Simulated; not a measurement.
# Lu2Sb4, a composed functional: a self-consistent calculation at fixed positions

Program: an electronic-structure code (development build), plane waves with its own PAW datasets. The cell is a known structure type with other elements put in, at an estimated volume. It was generated, and needn't be a real material.

## Input

Lengths are in Å, energies in eV and positions fractional. Keys for the starting density, mixing and convergence are left out.

```yaml
crystal:
  lattice:
    - [0.0, 4.247492, 4.247492]
    - [4.247492, 0.0, 4.247492]
    - [4.247492, 4.247492, 0.0]
  atoms:
    - { symbol: Lu, position: [0.0, 0.0, 0.0] }
    - { symbol: Lu, position: [0.25, 0.25, 0.25] }
    - { symbol: Sb, position: [0.625, 0.625, 0.625] }
    - { symbol: Sb, position: [0.125, 0.625, 0.625] }
    - { symbol: Sb, position: [0.625, 0.625, 0.125] }
    - { symbol: Sb, position: [0.625, 0.125, 0.625] }
kpoints:
  mp_grid: { grid: [2, 2, 2], shift: [0, 0, 0] }
magnetization:
  spin_polarized: false
scf:
  occupations: { method: cold, width: 0.1297 }
hamiltonian:
  pseudopotentials: { kind: paw }
  xc:
    exchange: hjs_pbesol
    correlation: pbesol
    exx: { coeff: 0.242, omega: 0.2 }
basis:
  ecutwfc: 420
```

## Result

The hybrid ran on the mesh above. Its free energy and density were then corrected to a 4×4×4 mesh, by adding the change that a PBEsol run showed between the two meshes.

- Free energy: -55012.3450 eV per cell, -9168.7242 eV per atom (its zero depends on the PAW datasets)
- Valence electrons: 110
- k-points at the start of the run: 3
- Spin: not polarised

Electrons near each atom are the smooth valence density's integral over a sphere (radii in Å: Lu 1.40, Sb 1.40). The spheres may overlap, only waves up to 11 Å⁻¹ are summed, and the values aren't ionic charges.

| Atom | Electrons |
|---|---|
| Lu 1 | 22.69 |
| Lu 2 | 22.69 |
| Sb 3 | 13.16 |
| Sb 4 | 13.16 |
| Sb 5 | 13.16 |
| Sb 6 | 13.16 |

Long-wave Fourier components of the smooth valence density, as its integral over the cell times exp(-iG·r), in electrons:

| h k l | d, Å | Re | Im |
|---|---|---|---|
| 0 0 1 | 4.905 | 4.20 | -4.20 |
| 0 1 0 | 4.905 | 4.20 | -4.20 |
| 1 0 0 | 4.905 | 4.20 | -4.20 |
| 1 1 1 | 4.905 | 4.20 | 4.20 |
| 0 1 -1 | 3.003 | 34.1 | 0.00 |
| 1 0 -1 | 3.003 | 34.1 | 0.00 |
| 1 1 2 | 3.003 | 34.1 | 0.00 |
| 1 2 1 | 3.003 | 34.1 | 0.00 |
| 1 -1 0 | 3.003 | 34.1 | 0.00 |
| 2 1 1 | 3.003 | 34.1 | 0.00 |
| 0 1 2 | 2.561 | 26.3 | 26.3 |
| 0 2 1 | 2.561 | 26.3 | 26.3 |
| 1 0 2 | 2.561 | 26.3 | 26.3 |
| 1 1 -1 | 2.561 | 26.3 | -26.3 |

This state isn't known to be the ground state.
